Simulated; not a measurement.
# C2Cl6F6Si2, r2SCAN: a self-consistent calculation at fixed positions

Program: an electronic-structure code (development build), plane waves with its own PAW datasets. The cell is strained, with displaced atoms. It was generated, and needn't be a real material.

## Input

Lengths are in Å, energies in eV and positions fractional. Keys for the starting density, mixing and convergence are left out.

```yaml
crystal:
  lattice:
    - [5.67872, 4.745685, 0.018542]
    - [5.673306, -4.738966, -0.028189]
    - [0.293243, -0.030807, -5.971879]
  atoms:
    - { symbol: C, position: [0.351312, 0.361614, 0.239825] }
    - { symbol: C, position: [0.637719, 0.646358, 0.759607] }
    - { symbol: Cl, position: [0.292896, 0.944732, 0.191571] }
    - { symbol: Cl, position: [0.05487, 0.698311, 0.807907] }
    - { symbol: Cl, position: [0.696134, 0.052801, 0.812663] }
    - { symbol: Cl, position: [0.948731, 0.300492, 0.191814] }
    - { symbol: F, position: [0.366666, 0.36896, 0.019889] }
    - { symbol: F, position: [0.624989, 0.618428, 0.960796] }
    - { symbol: Cl, position: [0.167127, 0.176905, 0.64169] }
    - { symbol: Cl, position: [0.833206, 0.836468, 0.366047] }
    - { symbol: Si, position: [0.19918, 0.191129, 0.318572] }
    - { symbol: Si, position: [0.801303, 0.806899, 0.688875] }
    - { symbol: F, position: [0.512059, 0.295568, 0.318405] }
    - { symbol: F, position: [0.702173, 0.481735, 0.685431] }
    - { symbol: F, position: [0.474269, 0.72043, 0.679825] }
    - { symbol: F, position: [0.300061, 0.516092, 0.322328] }
kpoints:
  mp_grid: { grid: [3, 3, 3], shift: [0.0, 0.5, 0.5] }
magnetization:
  spin_polarized: false
scf:
  occupations: { method: fermi_dirac }
  lower_state_search: "off"
hamiltonian:
  pseudopotentials: { kind: paw }
  xc: r2scan
basis:
  ecutwfc: 500
```

## Result

- Free energy: -13147.2650 eV per cell, -821.7041 eV per atom (its zero depends on the PAW datasets)
- Energy extrapolated to zero smearing: -13147.2650 eV per cell
- Valence electrons: 100
- k-points at the start of the run: 14
- Spin: not polarised

Electrons near each atom are the smooth valence density's integral over a sphere (radii in Å: C 1.06, Cl 1.28, F 0.96, Si 1.40). The spheres may overlap, only waves up to 11 Å⁻¹ are summed, and the values aren't ionic charges.

| Atom | Electrons |
|---|---|
| C 1 | 6.37 |
| C 2 | 6.46 |
| Cl 3 | 6.33 |
| Cl 4 | 6.31 |
| Cl 5 | 6.33 |
| Cl 6 | 6.32 |
| F 7 | 6.93 |
| F 8 | 7.06 |
| Cl 9 | 6.38 |
| Cl 10 | 6.38 |
| Si 11 | 4.77 |
| Si 12 | 4.75 |
| F 13 | 6.95 |
| F 14 | 6.93 |
| F 15 | 6.90 |
| F 16 | 6.99 |

Long-wave Fourier components of the smooth valence density, as its integral over the cell times exp(-iG·r), in electrons:

| h k l | d, Å | Re | Im |
|---|---|---|---|
| 1 0 0 | 7.281 | -14.7 | -1.18 |
| 0 1 0 | 7.269 | -14.3 | -0.40 |
| 0 0 1 | 5.971 | 0.94 | 1.08 |
| 1 1 0 | 5.669 | -1.51 | 0.18 |
| 1 -1 0 | 4.742 | 24.5 | 0.60 |
| 0 1 1 | 4.707 | -22.7 | -0.90 |
| 1 0 1 | 4.673 | -22.1 | -0.77 |
| 1 0 -1 | 4.563 | 15.2 | 0.94 |
| 0 1 -1 | 4.527 | 14.8 | -0.25 |
| 1 1 1 | 4.218 | 14.4 | -0.70 |
| 1 1 -1 | 4.013 | -13.9 | 0.38 |
| 1 -1 -1 | 3.732 | -0.35 | -0.13 |
| 1 -1 1 | 3.695 | -0.73 | -1.13 |
| 2 0 0 | 3.640 | -7.06 | 0.34 |

This state isn't known to be the ground state.
